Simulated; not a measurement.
# O6Br2K2, a composed functional: a self-consistent calculation at fixed positions

Program: an electronic-structure code (development build), plane waves with its own PAW datasets. The cell is disordered. It was generated, and needn't be a real material.

## Input

Lengths are in Å, energies in eV and positions fractional. Keys for the starting density, mixing and convergence are left out.

```yaml
crystal:
  lattice:
    - [5.791562, 0.416437, 1.007587]
    - [-0.156232, 5.361797, 0.039753]
    - [0.266819, -0.926028, 5.916977]
  atoms:
    - { symbol: O, position: [0.144754, 0.972318, 0.574987] }
    - { symbol: O, position: [0.09441, 0.187524, 0.868885] }
    - { symbol: O, position: [0.273391, 0.788523, 0.869764] }
    - { symbol: O, position: [0.22809, 0.481129, 0.994688] }
    - { symbol: O, position: [0.950124, 0.229293, 0.192987] }
    - { symbol: O, position: [0.183746, 0.868405, 0.225774] }
    - { symbol: Br, position: [0.561798, 0.903739, 0.274339] }
    - { symbol: Br, position: [0.878568, 0.631956, 0.932891] }
    - { symbol: K, position: [0.637509, 0.119396, 0.790016] }
    - { symbol: K, position: [0.272009, 0.447058, 0.453215] }
kpoints:
  mp_grid: { grid: [3, 4, 3], shift: [0.0, 0.0, 0.5] }
magnetization:
  spin_polarized: false
scf:
  occupations: { method: fermi_dirac }
  lower_state_search: "off"
hamiltonian:
  pseudopotentials: { kind: paw }
  xc:
    exchange: { pbe: { weight: 1.0, kappa: 1.177, mu: 0.2601 } }
    correlation: pbesol
basis:
  ecutwfc: 420
```

## Result

- Free energy: -12160.7973 eV per cell, -1216.0797 eV per atom (its zero depends on the PAW datasets)
- Energy extrapolated to zero smearing: -12160.6772 eV per cell
- Valence electrons: 68
- k-points at the start of the run: 19
- Spin: not polarised

Electrons near each atom are the smooth valence density's integral over a sphere (radii in Å: O 0.95, Br 1.40, K 1.40). The spheres may overlap, only waves up to 11 Å⁻¹ are summed, and the values aren't ionic charges.

| Atom | Electrons |
|---|---|
| O 1 | 5.29 |
| O 2 | 5.23 |
| O 3 | 5.25 |
| O 4 | 5.27 |
| O 5 | 5.23 |
| O 6 | 5.19 |
| Br 7 | 5.89 |
| Br 8 | 5.90 |
| K 9 | 7.84 |
| K 10 | 7.85 |

Long-wave Fourier components of the smooth valence density, as the integral over the cell of the density times exp(-iG·r), in electrons:

| h k l | d, Å | Re | Im |
|---|---|---|---|
| 0 0 1 | 5.796 | 9.78 | 1.93 |
| 1 0 0 | 5.756 | 8.60 | -17.6 |
| 0 1 0 | 5.290 | 7.04 | -1.22 |
| 1 0 1 | 4.596 | 4.14 | 2.30 |
| 0 1 -1 | 4.263 | -6.00 | -0.99 |
| 1 1 0 | 4.050 | 3.84 | 0.22 |
| 1 -1 0 | 3.756 | -6.68 | 8.47 |
| 1 0 -1 | 3.712 | 6.21 | 3.93 |
| 0 1 1 | 3.628 | -0.06 | 2.88 |
| 1 -1 1 | 3.591 | -1.13 | 1.10 |
| 1 1 1 | 3.360 | -6.11 | -1.97 |
| 1 1 -1 | 3.281 | 2.10 | -2.47 |
| 0 0 2 | 2.898 | -2.24 | 8.92 |
| 2 0 0 | 2.878 | -10.4 | -11.0 |

This state isn't known to be the ground state.
